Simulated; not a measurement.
# Cr2N2, PBE +U: a self-consistent calculation at fixed positions

Program: an electronic-structure code (development build), plane waves with its own PAW datasets. The cell is a known structure type with other elements put in, at an estimated volume. It was generated, and needn't be a real material.

## Input

Lengths are in Å, energies in eV and positions fractional. Keys for the starting density, mixing and convergence are left out.

```yaml
crystal:
  lattice:
    - [2.22305482, 2.22305482, 0.0]
    - [-2.22305482, 2.22305482, 0.0]
    - [0.0, 0.0, 4.44610963]
  atoms:
    - { symbol: Cr, position: [0.0, 0.0, 0.0], spin: 3.0 }
    - { symbol: Cr, position: [0.5, 0.5, 0.5], spin: 3.0 }
    - { symbol: "N", position: [0.5, 0.0, 0.25] }
    - { symbol: "N", position: [0.0, 0.5, 0.75] }
kpoints:
  mp_grid: { grid: [6, 6, 4], shift: [0.0, 0.0, 0.0] }
magnetization:
  spin_polarized: true
scf:
  occupations: { method: fermi_dirac }
hamiltonian:
  pseudopotentials: { kind: paw }
  xc: pbe
  hubbard:
    projectors: all-electron-ortho-atomic
    sites: [{ species: Cr, l: d, u_eff: 2.48 }]
basis:
  ecutwfc: 420
```

## Result

- Free energy: -7521.0550 eV per cell, -1880.2638 eV per atom (its zero depends on the PAW datasets)
- Energy extrapolated to zero smearing: -7521.0303 eV per cell
- Valence electrons: 38
- k-points at the start of the run: 30
- Spin: collinear
- Total spin moment of the cell: about 4.8 μB

Electrons near each atom are the smooth valence density's integral over a sphere (radii in Å: Cr 1.40, N 1.02). The spheres may overlap, only waves up to 11 Å⁻¹ are summed, and the values aren't ionic charges. The spin moments are the program's own, from other spheres that don't overlap.

| Atom | Electrons | Spin moment, μB |
|---|---|---|
| Cr 1 | 14.19 | 2.06 |
| Cr 2 | 14.19 | 2.06 |
| N 3 | 5.06 | -0.20 |
| N 4 | 5.06 | -0.20 |

Long-wave Fourier components of the smooth valence density, as its integral over the cell times exp(-iG·r), in electrons:

| h k l | d, Å | Re | Im |
|---|---|---|---|
| 0 1 1 | 2.567 | 16.7 | -5.97 |
| 0 1 -1 | 2.567 | 16.7 | 5.97 |
| 1 0 1 | 2.567 | 16.7 | 5.97 |
| 1 0 -1 | 2.567 | 16.7 | -5.97 |
| 1 1 0 | 2.223 | 9.83 | 0.00 |
| 1 -1 0 | 2.223 | 9.83 | 0.00 |
| 0 0 2 | 2.223 | 9.83 | 0.00 |
| 0 2 0 | 1.572 | 12.1 | 0.00 |
| 2 0 0 | 1.572 | 12.1 | 0.00 |
| 1 1 2 | 1.572 | 12.1 | 0.00 |
| 1 1 -2 | 1.572 | 12.1 | 0.00 |
| 1 -1 2 | 1.572 | 12.1 | 0.00 |
| 1 -1 -2 | 1.572 | 12.1 | 0.00 |
| 1 2 1 | 1.341 | 7.26 | 1.35 |

This state isn't known to be the ground state.
